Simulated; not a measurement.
# Cu4O4Cs4, PBE +U: a self-consistent calculation at fixed positions

Program: an electronic-structure code (development build), plane waves with its own PAW datasets. The cell is a known structure type with other elements put in, at an estimated volume. It was generated, and needn't be a real material.

## Input

Lengths are in Å, energies in eV and positions fractional. Keys for the starting density, mixing and convergence are left out.

```yaml
crystal:
  lattice:
    - [7.50334204, 0.0, 0.0]
    - [0.0, 3.75167102, 0.0]
    - [0.0, 0.0, 8.55119073]
  atoms:
    - { symbol: Cu, position: [0.0, 0.5, 0.132], spin: 1.0 }
    - { symbol: Cu, position: [0.5, 0.5, 0.132], spin: 1.0 }
    - { symbol: Cu, position: [0.25, 0.0, 0.868], spin: -1.0 }
    - { symbol: Cu, position: [0.75, 0.0, 0.868], spin: -1.0 }
    - { symbol: O, position: [0.0, 0.0, 0.0], spin: 0.0 }
    - { symbol: O, position: [0.5, 0.0, 0.0], spin: 0.0 }
    - { symbol: O, position: [0.25, 0.5, 0.0], spin: 0.0 }
    - { symbol: O, position: [0.75, 0.5, 0.0], spin: 0.0 }
    - { symbol: Cs, position: [0.0, 0.5, 0.667], spin: 0.0 }
    - { symbol: Cs, position: [0.5, 0.5, 0.667], spin: 0.0 }
    - { symbol: Cs, position: [0.25, 0.0, 0.333], spin: 0.0 }
    - { symbol: Cs, position: [0.75, 0.0, 0.333], spin: 0.0 }
kpoints:
  mp_grid: { grid: [3, 5, 2], shift: [0.5, 0.5, 0.0] }
magnetization:
  spin_polarized: true
scf:
  occupations: { method: fermi_dirac }
hamiltonian:
  pseudopotentials: { kind: paw }
  xc: pbe
  hubbard:
    projectors: all-electron-ortho-atomic
    sites: [{ species: Cu, l: d, u: 2.64, j: 0.44 }]
basis:
  ecutwfc: 420
```

## Result

- Free energy: -51440.8029 eV per cell, -4286.7336 eV per atom (its zero depends on the PAW datasets)
- Energy extrapolated to zero smearing: -51440.6444 eV per cell
- Valence electrons: 136
- k-points at the start of the run: 12
- Spin: collinear, with every site's spin moment under 0.01 μB

Electrons near each atom are the smooth valence density's integral over a sphere (radii in Å: Cu 1.40, O 0.95, Cs 1.40). The spheres may overlap, only waves up to 11 Å⁻¹ are summed, and the values aren't ionic charges.

| Atom | Electrons |
|---|---|
| Cu 1 | 18.40 |
| Cu 2 | 18.40 |
| Cu 3 | 18.40 |
| Cu 4 | 18.40 |
| O 5 | 5.46 |
| O 6 | 5.46 |
| O 7 | 5.46 |
| O 8 | 5.46 |
| Cs 9 | 6.76 |
| Cs 10 | 6.76 |
| Cs 11 | 6.76 |
| Cs 12 | 6.76 |

Long-wave Fourier components of the smooth valence density, as the integral over the cell of the density times exp(-iG·r), in electrons:

| h k l | d, Å | Re | Im |
|---|---|---|---|
| 0 0 1 | 8.551 | 57.8 | 0.00 |
| 0 0 2 | 4.276 | 4.83 | 0.00 |
| 0 1 1 | 3.436 | 0.00 | 32.6 |
| 0 1 -1 | 3.436 | 0.00 | -32.6 |
| 2 0 1 | 3.436 | 0.00 | -32.6 |
| 2 0 -1 | 3.436 | 0.00 | 32.6 |
| 0 0 3 | 2.850 | -17.5 | 0.00 |
| 0 1 2 | 2.820 | 0.00 | 65.2 |
| 0 1 -2 | 2.820 | 0.00 | -65.2 |
| 2 0 2 | 2.820 | 0.00 | -65.1 |
| 2 0 -2 | 2.820 | 0.00 | 65.1 |
| 2 1 0 | 2.653 | -47.6 | 0.00 |
| 2 -1 0 | 2.653 | -47.6 | 0.00 |
| 2 1 1 | 2.534 | -16.5 | 0.00 |

This state isn't known to be the ground state.
